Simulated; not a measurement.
# Nd4Ni3O7, a composed functional: a self-consistent calculation at fixed positions

Program: an electronic-structure code (development build), plane waves with its own PAW datasets. The cell is a crystal's, with a point defect. It was generated, and needn't be a real material.

## Input

Lengths are in Å, energies in eV and positions fractional. Keys for the starting density, mixing and convergence are left out.

```yaml
crystal:
  lattice:
    - [-0.00765, 3.983375, 0.065459]
    - [3.869905, -0.00765, 0.029286]
    - [1.836524, 1.776408, -12.725887]
  atoms:
    - { symbol: Nd, position: [0.443083, 0.461587, 0.121816] }
    - { symbol: Nd, position: [0.549484, 0.557881, 0.863837] }
    - { symbol: Nd, position: [0.284966, 0.299249, 0.406706] }
    - { symbol: Nd, position: [0.698912, 0.733825, 0.584593] }
    - { symbol: Ni, position: [0.971631, 0.025064, 0.985417] }
    - { symbol: Ni, position: [0.115716, 0.114105, 0.748973] }
    - { symbol: Ni, position: [0.890525, 0.876036, 0.240999] }
    - { symbol: O, position: [0.503273, 0.030498, 0.00064] }
    - { symbol: O, position: [0.000991, 0.45604, 0.999899] }
    - { symbol: O, position: [0.631168, 0.094181, 0.754481] }
    - { symbol: O, position: [0.147095, 0.645712, 0.745602] }
    - { symbol: O, position: [0.936233, 0.405231, 0.25995] }
    - { symbol: O, position: [0.779066, 0.26111, 0.495404] }
    - { symbol: O, position: [0.294636, 0.750202, 0.498693] }
kpoints:
  mp_grid: { grid: [5, 5, 2], shift: [0.0, 0.0, 0.0] }
magnetization:
  spin_polarized: false
scf:
  occupations: { method: fermi_dirac }
  lower_state_search: "off"
hamiltonian:
  pseudopotentials: { kind: paw }
  xc:
    exchange: { pbe: { weight: 1.0, kappa: 0.54, mu: 0.2315 } }
    correlation: pbesol
basis:
  ecutwfc: 420
```

## Result

- Free energy: -50898.6778 eV per cell, -3635.6198 eV per atom (its zero depends on the PAW datasets)
- Energy extrapolated to zero smearing: -50897.5810 eV per cell
- Valence electrons: 152
- k-points at the start of the run: 26
- Spin: not polarised

Electrons near each atom are the smooth valence density's integral over a sphere (radii in Å: Nd 1.40, Ni 1.38, O 0.95). The spheres may overlap, only waves up to 11 Å⁻¹ are summed, and the values aren't ionic charges.

| Atom | Electrons |
|---|---|
| Nd 1 | 11.55 |
| Nd 2 | 11.62 |
| Nd 3 | 11.71 |
| Nd 4 | 11.78 |
| Ni 5 | 18.48 |
| Ni 6 | 18.15 |
| Ni 7 | 17.77 |
| O 8 | 5.69 |
| O 9 | 5.74 |
| O 10 | 5.67 |
| O 11 | 5.68 |
| O 12 | 5.64 |
| O 13 | 5.76 |
| O 14 | 5.78 |

Long-wave Fourier components of the smooth valence density, as its integral over the cell times exp(-iG·r), in electrons:

| h k l | d, Å | Re | Im |
|---|---|---|---|
| 0 0 1 | 12.767 | 13.9 | 7.53 |
| 0 0 2 | 6.383 | -2.34 | 2.49 |
| 0 0 3 | 4.256 | 1.42 | -3.63 |
| 1 0 0 | 3.954 | 20.6 | 3.46 |
| 1 0 1 | 3.914 | 16.9 | -2.20 |
| 0 1 0 | 3.834 | 13.9 | -4.19 |
| 0 1 1 | 3.817 | 12.1 | 3.82 |
| 1 0 -1 | 3.653 | -0.94 | 7.62 |
| 1 0 2 | 3.562 | -5.54 | 3.88 |
| 0 1 -1 | 3.543 | 3.54 | -11.5 |
| 0 1 2 | 3.503 | 6.31 | -3.23 |
| 0 0 4 | 3.192 | 50.2 | 4.50 |
| 1 0 -2 | 3.192 | -20.2 | -0.12 |
| 0 1 -2 | 3.107 | -15.1 | -3.10 |

This state isn't known to be the ground state.
